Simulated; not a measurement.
# Ca2H2I2, PBE with spin-orbit coupling: a self-consistent calculation at fixed positions

Program: an electronic-structure code (development build), plane waves with its own PAW datasets. The cell is strained, with displaced atoms. It was generated, and needn't be a real material.

## Input

Lengths are in Å, energies in eV and positions fractional. Keys for the starting density, mixing and convergence are left out.

```yaml
crystal:
  lattice:
    - [4.173684, -0.015691, -0.06962]
    - [-0.015691, 4.098034, 0.026762]
    - [-0.152904, 0.058776, 9.046392]
  atoms:
    - { symbol: Ca, position: [0.994326, 0.508548, 0.155638] }
    - { symbol: Ca, position: [0.502792, 0.096879, 0.840892] }
    - { symbol: H, position: [0.997736, 0.943389, 0.002371] }
    - { symbol: H, position: [0.428326, 0.466241, 0.994188] }
    - { symbol: I, position: [0.924789, 0.607525, 0.696819] }
    - { symbol: I, position: [0.542723, 0.05673, 0.327414] }
kpoints:
  mp_grid: { grid: [4, 5, 2], shift: [0.5, 0.0, 0.5] }
magnetization:
  noncollinear: true
  spin_orbit: true
scf:
  occupations: { method: fermi_dirac }
hamiltonian:
  pseudopotentials: { kind: paw_fr }
  xc: pbe
basis:
  ecutwfc: 420
```

## Result

- Free energy: -18703.3822 eV per cell, -3117.2304 eV per atom (its zero depends on the PAW datasets)
- Energy extrapolated to zero smearing: -18703.3822 eV per cell
- Valence electrons: 56
- k-points at the start of the run: 20
- Spin: spinor wavefunctions, with every site's spin moment under 0.01 μB

Electrons near each atom are the smooth valence density's integral over a sphere (radii in Å: Ca 1.40, H 0.66, I 1.40). The spheres may overlap, only waves up to 11 Å⁻¹ are summed, and the values aren't ionic charges.

| Atom | Electrons |
|---|---|
| Ca 1 | 8.35 |
| Ca 2 | 8.41 |
| H 3 | 0.63 |
| H 4 | 0.65 |
| I 5 | 15.17 |
| I 6 | 15.14 |

Long-wave Fourier components of the smooth valence density, as its integral over the cell times exp(-iG·r), in electrons:

| h k l | d, Å | Re | Im |
|---|---|---|---|
| 0 0 1 | 9.042 | -0.63 | 1.08 |
| 0 0 2 | 4.521 | -21.6 | 2.68 |
| 1 0 0 | 4.172 | -0.88 | 9.22 |
| 0 1 0 | 4.098 | 0.72 | 0.02 |
| 1 0 -1 | 3.837 | 4.42 | -13.0 |
| 0 1 1 | 3.751 | -10.4 | -11.2 |
| 1 0 1 | 3.741 | -0.16 | 5.88 |
| 0 1 -1 | 3.714 | 4.40 | 6.68 |
| 1 0 -2 | 3.119 | -2.09 | 18.9 |
| 0 1 2 | 3.056 | 11.2 | 20.7 |
| 0 1 -2 | 3.017 | -9.11 | -23.8 |
| 1 0 2 | 3.016 | -0.52 | -29.8 |
| 0 0 3 | 3.014 | 9.06 | -4.67 |
| 1 -1 0 | 2.934 | -22.4 | -13.5 |

This state isn't known to be the ground state.
